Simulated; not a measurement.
# RbZn4Zr3, HSE06: a self-consistent calculation at fixed positions

Program: an electronic-structure code (development build), plane waves with its own PAW datasets. The cell is a known structure type with other elements put in, at an estimated volume. It was generated, and needn't be a real material.

## Input

Lengths are in Å, energies in eV and positions fractional. Keys for the starting density, mixing and convergence are left out.

```yaml
crystal:
  lattice:
    - [4.110622, 0.0, 0.0]
    - [0.0, 4.110622, 0.0]
    - [0.0, 0.0, 10.196303]
  atoms:
    - { symbol: Rb, position: [0.0, 0.0, 0.5] }
    - { symbol: Zn, position: [0.0, 0.5, 0.15773] }
    - { symbol: Zn, position: [0.5, 0.0, 0.15773] }
    - { symbol: Zn, position: [0.0, 0.5, 0.84227] }
    - { symbol: Zn, position: [0.5, 0.0, 0.84227] }
    - { symbol: Zr, position: [0.5, 0.5, 0.28642] }
    - { symbol: Zr, position: [0.5, 0.5, 0.71358] }
    - { symbol: Zr, position: [0.0, 0.0, 0.0] }
kpoints:
  mp_grid: { grid: [3, 3, 1], shift: [0, 0, 0] }
magnetization:
  spin_polarized: false
scf:
  occupations: { method: fermi_dirac }
hamiltonian:
  pseudopotentials: { kind: paw }
  xc: hse06
basis:
  ecutwfc: 420
```

## Result

The hybrid ran on the mesh above. Its free energy and density were then corrected to a 5×5×2 mesh, by adding the change that a PBE run showed between the two meshes.

- Free energy: -29095.9477 eV per cell, -3636.9935 eV per atom (its zero depends on the PAW datasets)
- Valence electrons: 93
- k-points at the start of the run: 3
- Spin: not polarised

Electrons near each atom are the smooth valence density's integral over a sphere (radii in Å: Rb 1.40, Zn 1.40, Zr 1.40). The spheres may overlap, only waves up to 11 Å⁻¹ are summed, and the values aren't ionic charges.

| Atom | Electrons |
|---|---|
| Rb 1 | 7.49 |
| Zn 2 | 11.78 |
| Zn 3 | 11.78 |
| Zn 4 | 11.78 |
| Zn 5 | 11.78 |
| Zr 6 | 10.22 |
| Zr 7 | 10.22 |
| Zr 8 | 10.29 |

Long-wave Fourier components of the smooth valence density, as its integral over the cell times exp(-iG·r), in electrons:

| h k l | d, Å | Re | Im |
|---|---|---|---|
| 0 0 1 | 10.196 | 23.3 | 0.00 |
| 0 0 2 | 5.098 | -17.5 | 0.00 |
| 0 1 0 | 4.111 | -2.21 | 0.00 |
| 1 0 0 | 4.111 | -2.21 | 0.00 |
| 0 1 1 | 3.812 | 5.32 | 0.00 |
| 0 1 -1 | 3.812 | 5.32 | 0.00 |
| 1 0 1 | 3.812 | 5.32 | 0.00 |
| 1 0 -1 | 3.812 | 5.32 | 0.00 |
| 0 0 3 | 3.399 | -25.3 | 0.00 |
| 0 1 2 | 3.200 | 22.0 | 0.00 |
| 0 1 -2 | 3.200 | 22.0 | 0.00 |
| 1 0 2 | 3.200 | 22.0 | 0.00 |
| 1 0 -2 | 3.200 | 22.0 | 0.00 |
| 1 1 0 | 2.907 | -12.3 | 0.00 |

This state isn't known to be the ground state.
